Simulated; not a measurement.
# C4Au4, r2SCAN: a self-consistent calculation at fixed positions

Program: an electronic-structure code (development build), plane waves with its own PAW datasets. The cell is a known structure type with other elements put in, at an estimated volume. It was generated, and needn't be a real material.

## Input

Lengths are in Å, energies in eV and positions fractional. Keys for the starting density, mixing and convergence are left out.

```yaml
crystal:
  lattice:
    - [5.789393, 0.0, 0.0]
    - [0.0, 3.011121, 0.0]
    - [-0.313433, 0.0, 5.713496]
  atoms:
    - { symbol: C, position: [0.318, 0.25, 0.9211] }
    - { symbol: C, position: [0.682, 0.75, 0.0789] }
    - { symbol: Au, position: [0.4737, 0.25, 0.3092] }
    - { symbol: Au, position: [0.5263, 0.75, 0.6908] }
    - { symbol: Au, position: [0.0076, 0.25, 0.1871] }
    - { symbol: Au, position: [0.9924, 0.75, 0.8129] }
    - { symbol: C, position: [0.8215, 0.25, 0.5492] }
    - { symbol: C, position: [0.1785, 0.75, 0.4508] }
kpoints:
  mp_grid: { grid: [3, 6, 3], shift: [0.0, 0.0, 0.5] }
magnetization:
  spin_polarized: false
scf:
  occupations: { method: fermi_dirac }
  lower_state_search: "off"
hamiltonian:
  pseudopotentials: { kind: paw }
  xc: r2scan
basis:
  ecutwfc: 500
```

## Result

- Free energy: -53641.9817 eV per cell, -6705.2477 eV per atom (its zero depends on the PAW datasets)
- Energy extrapolated to zero smearing: -53641.9193 eV per cell
- Valence electrons: 92
- k-points at the start of the run: 20
- Spin: not polarised

Electrons near each atom are the smooth valence density's integral over a sphere (radii in Å: C 1.06, Au 1.40). The spheres may overlap, only waves up to 11 Å⁻¹ are summed, and the values aren't ionic charges.

| Atom | Electrons |
|---|---|
| C 1 | 3.35 |
| C 2 | 3.35 |
| Au 3 | 18.05 |
| Au 4 | 18.05 |
| Au 5 | 18.09 |
| Au 6 | 18.09 |
| C 7 | 3.39 |
| C 8 | 3.39 |

Long-wave Fourier components of the smooth valence density, as its integral over the cell times exp(-iG·r), in electrons:

| h k l | d, Å | Re | Im |
|---|---|---|---|
| 1 0 0 | 5.781 | 0.54 | 0.00 |
| 0 0 1 | 5.713 | 0.21 | 0.00 |
| 1 0 -1 | 4.180 | 21.8 | 0.00 |
| 1 0 1 | 3.957 | 11.9 | 0.00 |
| 2 0 0 | 2.890 | 38.4 | 0.00 |
| 0 0 2 | 2.857 | -26.4 | 0.00 |
| 1 1 0 | 2.671 | -4.47 | 0.00 |
| 1 -1 0 | 2.671 | 4.47 | 0.00 |
| 0 1 1 | 2.664 | -35.6 | 0.00 |
| 0 1 -1 | 2.664 | 35.6 | 0.00 |
| 2 0 -1 | 2.638 | -1.27 | 0.00 |
| 1 0 -2 | 2.619 | -5.34 | 0.00 |
| 2 0 1 | 2.524 | 2.92 | 0.00 |
| 1 0 2 | 2.507 | 6.85 | 0.00 |

This state isn't known to be the ground state.
